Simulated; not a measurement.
# Cs2N2O6, a composed functional: a self-consistent calculation at fixed positions

Program: an electronic-structure code (development build), plane waves with its own PAW datasets. The cell is a slab in vacuum. It was generated, and needn't be a real material.

## Input

Lengths are in Å, energies in eV and positions fractional. Keys for the starting density, mixing and convergence are left out.

```yaml
crystal:
  lattice:
    - [5.691503, 0.0, 0.0]
    - [-0.005322, 6.987581, 0.0]
    - [0.0, 0.0, 19.55419013]
  atoms:
    - { symbol: Cs, position: [0.99409, 0.664959, 0.47315083] }
    - { symbol: Cs, position: [0.504917, 0.327582, 0.5268745] }
    - { symbol: "N", position: [0.993191, 0.121744, 0.45323743] }
    - { symbol: "N", position: [0.501353, 0.867066, 0.54147173] }
    - { symbol: O, position: [0.181931, 0.058279, 0.43468944] }
    - { symbol: O, position: [0.823379, 0.056688, 0.43482551] }
    - { symbol: O, position: [0.670674, 0.928611, 0.56372778] }
    - { symbol: O, position: [0.322139, 0.920996, 0.56531056] }
    - { symbol: O, position: [0.005343, 0.241609, 0.50032486] }
    - { symbol: O, position: [0.493237, 0.74301, 0.50055577] }
kpoints:
  mp_grid: { grid: [3, 3, 1], shift: [0.0, 0.0, 0.0] }
magnetization:
  spin_polarized: false
scf:
  occupations: { method: fermi_dirac, width: 0.0237 }
  lower_state_search: "off"
hamiltonian:
  pseudopotentials: { kind: paw }
  xc: { exchange: r2scan, correlation: pbe }
efield:
  axis: 3
  dipole_correction: true
  amplitude: -0.198
basis:
  ecutwfc: 500
```

## Result

- Free energy: -15544.1684 eV per cell, -1554.4168 eV per atom (its zero depends on the PAW datasets)
- Energy extrapolated to zero smearing: -15544.1684 eV per cell
- Valence electrons: 64
- k-points at the start of the run: 5
- Spin: not polarised

Electrons near each atom are the smooth valence density's integral over a sphere (radii in Å: Cs 1.40, N 1.02, O 0.95). The spheres may overlap, only waves up to 11 Å⁻¹ are summed, and the values aren't ionic charges.

| Atom | Electrons |
|---|---|
| Cs 1 | 6.72 |
| Cs 2 | 6.72 |
| N 3 | 7.47 |
| N 4 | 7.82 |
| O 5 | 6.12 |
| O 6 | 6.34 |
| O 7 | 6.32 |
| O 8 | 6.22 |
| O 9 | 6.09 |
| O 10 | 6.25 |

Long-wave Fourier components of the smooth valence density, as its integral over the cell times exp(-iG·r), in electrons:

| h k l | d, Å | Re | Im |
|---|---|---|---|
| 0 0 1 | 19.554 | -60.5 | -0.13 |
| 0 0 2 | 9.777 | 50.9 | 0.20 |
| 0 1 0 | 6.988 | 20.7 | 1.24 |
| 0 1 1 | 6.580 | -22.0 | -1.50 |
| 0 1 -1 | 6.580 | -15.3 | -0.82 |
| 0 0 3 | 6.518 | -37.1 | -0.17 |
| 1 0 0 | 5.691 | -0.30 | -0.09 |
| 0 1 2 | 5.685 | 19.2 | 1.52 |
| 0 1 -2 | 5.685 | 7.04 | 0.35 |
| 1 0 1 | 5.465 | 0.41 | -8.11 |
| 1 0 -1 | 5.465 | 0.23 | 8.23 |
| 1 0 2 | 4.919 | -0.50 | 14.9 |
| 1 0 -2 | 4.919 | -0.20 | -14.9 |
| 0 0 4 | 4.888 | 22.1 | 0.04 |

This state isn't known to be the ground state.
